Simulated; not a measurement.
# DyFe2Os2, PBE: a self-consistent calculation at fixed positions

Program: an electronic-structure code (development build), plane waves with its own PAW datasets. The cell is a known structure type with other elements put in, then strained and with its atoms displaced. It was generated, and needn't be a real material.

## Input

Lengths are in Å, energies in eV and positions fractional. Keys for the starting density, mixing and convergence are left out.

```yaml
crystal:
  lattice:
    - [-0.0157, 3.677649, -0.001132]
    - [3.701483, -0.0157, -0.006685]
    - [1.851813, 1.832485, -5.002486]
  atoms:
    - { symbol: Dy, position: [0.00896, 0.979139, 0.01162] }
    - { symbol: Fe, position: [0.719591, 0.246208, 0.519504] }
    - { symbol: Fe, position: [0.236504, 0.733336, 0.524707] }
    - { symbol: Os, position: [0.348406, 0.366892, 0.260921] }
    - { symbol: Os, position: [0.623568, 0.643298, 0.749019] }
kpoints:
  mp_grid: { grid: [5, 5, 4], shift: [0.5, 0.0, 0.5] }
magnetization:
  spin_polarized: false
scf:
  occupations: { method: fermi_dirac }
  lower_state_search: "off"
hamiltonian:
  pseudopotentials: { kind: paw }
  xc: pbe
basis:
  ecutwfc: 420
```

## Result

- Free energy: -42328.6292 eV per cell, -8465.7258 eV per atom (its zero depends on the PAW datasets)
- Energy extrapolated to zero smearing: -42328.2671 eV per cell
- Valence electrons: 84
- k-points at the start of the run: 50
- Spin: not polarised

Electrons near each atom are the smooth valence density's integral over a sphere (radii in Å: Dy 1.40, Fe 1.40, Os 1.40). The spheres may overlap, only waves up to 11 Å⁻¹ are summed, and the values aren't ionic charges.

| Atom | Electrons |
|---|---|
| Dy 1 | 18.29 |
| Fe 2 | 17.34 |
| Fe 3 | 17.35 |
| Os 4 | 15.52 |
| Os 5 | 15.82 |

Long-wave Fourier components of the smooth valence density, as its integral over the cell times exp(-iG·r), in electrons:

| h k l | d, Å | Re | Im |
|---|---|---|---|
| 0 0 1 | 4.999 | -12.2 | 2.69 |
| 0 1 1 | 3.475 | -0.77 | 1.76 |
| 0 1 0 | 3.467 | -0.56 | 2.20 |
| 1 0 1 | 3.452 | 0.33 | -2.67 |
| 1 0 0 | 3.451 | -0.76 | -2.17 |
| 1 -1 0 | 2.620 | 5.68 | -1.79 |
| 1 1 1 | 2.598 | 5.63 | -0.93 |
| 0 0 2 | 2.499 | 15.8 | -6.28 |
| 0 1 2 | 2.481 | 20.8 | -1.08 |
| 0 1 -1 | 2.472 | 23.0 | 2.40 |
| 1 0 2 | 2.470 | 19.0 | -1.65 |
| 1 0 -1 | 2.469 | 22.7 | 1.71 |
| 1 -1 -1 | 2.322 | 28.4 | 2.82 |
| 1 -1 1 | 2.318 | 28.3 | -3.90 |

This state isn't known to be the ground state.
